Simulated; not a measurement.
# O3PbTi, r2SCAN +U: a self-consistent calculation at fixed positions

Program: an electronic-structure code (development build), plane waves with its own PAW datasets. The cell is strained, with displaced atoms. It was generated, and needn't be a real material.

## Input

Lengths are in Å, energies in eV and positions fractional. Keys for the starting density, mixing and convergence are left out.

```yaml
crystal:
  lattice:
    - [3.83191286, 0.01629621, 0.01192146]
    - [0.01629621, 3.87177086, -0.02419984]
    - [0.01262657, -0.02563117, 4.07951077]
  atoms:
    - { symbol: O, position: [0.49131654, 0.00909989, 0.62212856] }
    - { symbol: O, position: [0.00041513, 0.51057162, 0.62478243] }
    - { symbol: O, position: [0.5205616, 0.48189299, 0.12066075] }
    - { symbol: Pb, position: [0.97736586, 0.99924704, 0.00917872] }
    - { symbol: Ti, position: [0.4793715, 0.50197029, 0.53020675] }
kpoints:
  mp_grid: { grid: [5, 5, 5], shift: [0.0, 0.0, 0.5] }
magnetization:
  spin_polarized: true
scf:
  occupations: { method: fermi_dirac }
hamiltonian:
  pseudopotentials: { kind: paw }
  xc: r2scan
  hubbard:
    projectors: all-electron-ortho-atomic
    sites: [{ species: Ti, l: d, u_eff: 5.35 }]
basis:
  ecutwfc: 500
```

## Result

- Free energy: -16131.1216 eV per cell, -3226.2243 eV per atom (its zero depends on the PAW datasets)
- Energy extrapolated to zero smearing: -16131.1216 eV per cell
- Valence electrons: 44
- k-points at the start of the run: 63
- Spin: collinear, with every site's spin moment under 0.01 μB

Electrons near each atom are the smooth valence density's integral over a sphere (radii in Å: O 0.95, Pb 1.40, Ti 1.40). The spheres may overlap, only waves up to 11 Å⁻¹ are summed, and the values aren't ionic charges.

| Atom | Electrons |
|---|---|
| O 1 | 5.80 |
| O 2 | 5.81 |
| O 3 | 5.84 |
| Pb 4 | 11.88 |
| Ti 5 | 12.34 |

Eigenvalues of the Hubbard occupation matrices (spin up; spin down):

- Ti 5 3d: 0.12 0.18 0.18 0.27 0.30; 0.12 0.18 0.18 0.27 0.30

Long-wave Fourier components of the smooth valence density, as the integral over the cell of the density times exp(-iG·r), in electrons:

| h k l | d, Å | Re | Im |
|---|---|---|---|
| 0 0 1 | 4.079 | -2.63 | 4.74 |
| 0 1 0 | 3.871 | -4.21 | -0.39 |
| 1 0 0 | 3.832 | -4.22 | 0.56 |
| 0 1 -1 | 2.826 | 10.8 | -1.66 |
| 1 0 1 | 2.802 | 11.1 | 3.74 |
| 0 1 1 | 2.791 | 9.93 | 0.80 |
| 1 0 -1 | 2.784 | 9.46 | 1.04 |
| 1 1 0 | 2.735 | 8.94 | 2.01 |
| 1 -1 0 | 2.712 | 8.75 | 0.07 |
| 1 1 -1 | 2.276 | 7.95 | 6.79 |
| 1 -1 1 | 2.272 | 7.27 | -7.01 |
| 1 1 1 | 2.267 | 7.27 | -6.95 |
| 1 -1 -1 | 2.245 | 7.69 | 6.47 |
| 0 0 2 | 2.040 | 9.17 | -11.9 |

This state isn't known to be the ground state.
